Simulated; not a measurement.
# Sr4H4Ge4Ga4, r2SCAN: a self-consistent calculation at fixed positions

Program: an electronic-structure code (development build), plane waves with its own PAW datasets. The cell is a crystal's, with a point defect. It was generated, and needn't be a real material.

## Input

Lengths are in Å, energies in eV and positions fractional. Keys for the starting density, mixing and convergence are left out.

```yaml
crystal:
  lattice:
    - [8.299676, -0.306017, -0.240775]
    - [-4.414857, 7.532116, 0.231872]
    - [-0.141687, 0.075753, 4.658283]
  atoms:
    - { symbol: Sr, position: [0.003191, 0.007113, 0.991694] }
    - { symbol: Sr, position: [0.995854, 0.489335, 0.029009] }
    - { symbol: Sr, position: [0.514257, 0.004047, 0.01467] }
    - { symbol: Sr, position: [0.483212, 0.477197, 0.004203] }
    - { symbol: H, position: [0.334663, 0.16394, 0.896777] }
    - { symbol: H, position: [0.32181, 0.649966, 0.924762] }
    - { symbol: H, position: [0.848136, 0.186788, 0.900745] }
    - { symbol: Ge, position: [0.836377, 0.654838, 0.908349] }
    - { symbol: Ge, position: [0.155857, 0.335342, 0.444636] }
    - { symbol: Ge, position: [0.17422, 0.828643, 0.450673] }
    - { symbol: Ge, position: [0.664535, 0.327363, 0.435374] }
    - { symbol: H, position: [0.673373, 0.826836, 0.465241] }
    - { symbol: Ga, position: [0.332573, 0.175682, 0.559943] }
    - { symbol: Ga, position: [0.336994, 0.660281, 0.57922] }
    - { symbol: Ga, position: [0.825505, 0.146718, 0.559495] }
    - { symbol: Ga, position: [0.865906, 0.697138, 0.547544] }
kpoints:
  mp_grid: { grid: [3, 3, 4], shift: [0.5, 0.5, 0.5] }
magnetization:
  spin_polarized: false
scf:
  occupations: { method: fermi_dirac, width: 0.0499 }
  lower_state_search: "off"
hamiltonian:
  pseudopotentials: { kind: paw }
  xc: r2scan
basis:
  ecutwfc: 500
```

## Result

- Free energy: -46652.2588 eV per cell, -2915.7662 eV per atom (its zero depends on the PAW datasets)
- Energy extrapolated to zero smearing: -46652.2371 eV per cell
- Valence electrons: 152
- k-points at the start of the run: 18
- Spin: not polarised

Electrons near each atom are the smooth valence density's integral over a sphere (radii in Å: Sr 1.40, H 0.66, Ge 1.40, Ga 1.40). The spheres may overlap, only waves up to 11 Å⁻¹ are summed, and the values aren't ionic charges.

| Atom | Electrons |
|---|---|
| Sr 1 | 8.18 |
| Sr 2 | 8.29 |
| Sr 3 | 8.08 |
| Sr 4 | 8.23 |
| H 5 | 0.73 |
| H 6 | 0.71 |
| H 7 | 0.72 |
| Ge 8 | 14.61 |
| Ge 9 | 13.18 |
| Ge 10 | 13.16 |
| Ge 11 | 13.04 |
| H 12 | 0.50 |
| Ga 13 | 12.39 |
| Ga 14 | 12.23 |
| Ga 15 | 12.28 |
| Ga 16 | 13.64 |

Long-wave Fourier components of the smooth valence density, as the integral over the cell of the density times exp(-iG·r), in electrons:

| h k l | d, Å | Re | Im |
|---|---|---|---|
| 1 -1 0 | 7.442 | -1.08 | -18.5 |
| 0 1 0 | 7.362 | -10.8 | -1.73 |
| 1 0 0 | 7.002 | 13.9 | -1.17 |
| 0 0 1 | 4.651 | -35.0 | 10.1 |
| 1 -2 0 | 4.360 | -21.0 | 2.50 |
| 2 -1 0 | 4.136 | 20.7 | -2.96 |
| 1 1 0 | 4.095 | 0.43 | 6.94 |
| 1 -1 -1 | 4.067 | 7.86 | -6.83 |
| 0 1 1 | 3.983 | -11.8 | 13.2 |
| 1 0 -1 | 3.939 | 3.30 | 15.1 |
| 0 1 -1 | 3.883 | 6.69 | 12.1 |
| 1 -1 1 | 3.832 | 8.35 | 5.96 |
| 1 0 1 | 3.812 | -6.92 | 16.7 |
| 2 -2 0 | 3.721 | -23.2 | -16.5 |

This state isn't known to be the ground state.
